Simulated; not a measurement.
# Gd2N2, PBE with spin-orbit coupling: a self-consistent calculation at fixed positions

Program: an electronic-structure code (development build), plane waves with its own PAW datasets. The cell is strained, with displaced atoms. It was generated, and needn't be a real material.

## Input

Lengths are in Å, energies in eV and positions fractional. Keys for the starting density, mixing and convergence are left out.

```yaml
crystal:
  lattice:
    - [-2.523065, 0.002831, 2.524272]
    - [2.524901, 0.002919, 2.526107]
    - [8.8e-05, 5.02246, 0.00575]
  atoms:
    - { symbol: Gd, position: [0.001889, 0.993637, 0.000387], spin: 7, spin_axis: [-0.70694, 0.00079, 0.70728] }
    - { symbol: Gd, position: [0.500919, 0.504987, 0.506416], spin: 7, spin_axis: [-0.70694, 0.00079, 0.70728] }
    - { symbol: "N", position: [0.009227, 0.006961, 0.501737] }
    - { symbol: "N", position: [0.513408, 0.498459, 0.986701] }
kpoints:
  mp_grid: { grid: [5, 5, 4], shift: [0.5, 0.5, 0.0] }
magnetization:
  noncollinear: true
  spin_orbit: true
scf:
  occupations: { method: gaussian, width: 0.1323 }
hamiltonian:
  pseudopotentials: { kind: paw_fr }
  xc: pbe
basis:
  ecutwfc: 420
```

## Result

- Free energy: -19458.9294 eV per cell, -4864.7323 eV per atom (its zero depends on the PAW datasets)
- Energy extrapolated to zero smearing: -19458.9281 eV per cell
- Valence electrons: 46
- k-points at the start of the run: 100
- Spin: spinor wavefunctions
- Total spin moment of the cell: about (-9.8, 0.0, 9.8) μB

Electrons near each atom are the smooth valence density's integral over a sphere (radii in Å: Gd 1.40, N 1.02). The spheres may overlap, only waves up to 11 Å⁻¹ are summed, and the values aren't ionic charges. The spin moments are the program's own, under a smooth weight round each atom that overlaps its neighbours', so an atom can show some of a neighbour's spin and they needn't add up to the total.

| Atom | Electrons | Spin moment (x, y, z), μB |
|---|---|---|
| Gd 1 | 15.78 | -4.68, 0.01, 4.68 |
| Gd 2 | 15.79 | -4.68, 0.01, 4.68 |
| N 3 | 4.77 | -0.02, 0.00, 0.02 |
| N 4 | 4.77 | -0.02, 0.00, 0.02 |

Long-wave Fourier components of the smooth valence density, as its integral over the cell times exp(-iG·r), in electrons:

| h k l | d, Å | Re | Im |
|---|---|---|---|
| 0 0 1 | 5.022 | -0.01 | 0.98 |
| 0 1 0 | 3.572 | -0.01 | 0.64 |
| 1 0 0 | 3.569 | 0.01 | 0.03 |
| 0 1 1 | 2.913 | 13.5 | -0.48 |
| 1 0 1 | 2.912 | 13.5 | -0.38 |
| 0 1 -1 | 2.908 | 13.5 | 0.89 |
| 1 0 -1 | 2.907 | 13.5 | 0.99 |
| 1 1 0 | 2.525 | 23.6 | -0.62 |
| 1 -1 0 | 2.524 | 23.6 | -0.56 |
| 0 0 2 | 2.511 | 23.4 | -0.30 |
| 1 1 1 | 2.258 | 0.04 | 1.09 |
| 1 -1 -1 | 2.255 | -0.03 | -1.31 |
| 1 -1 1 | 2.255 | -0.01 | -0.28 |
| 1 1 -1 | 2.254 | -0.02 | 0.05 |

This state isn't known to be the ground state.
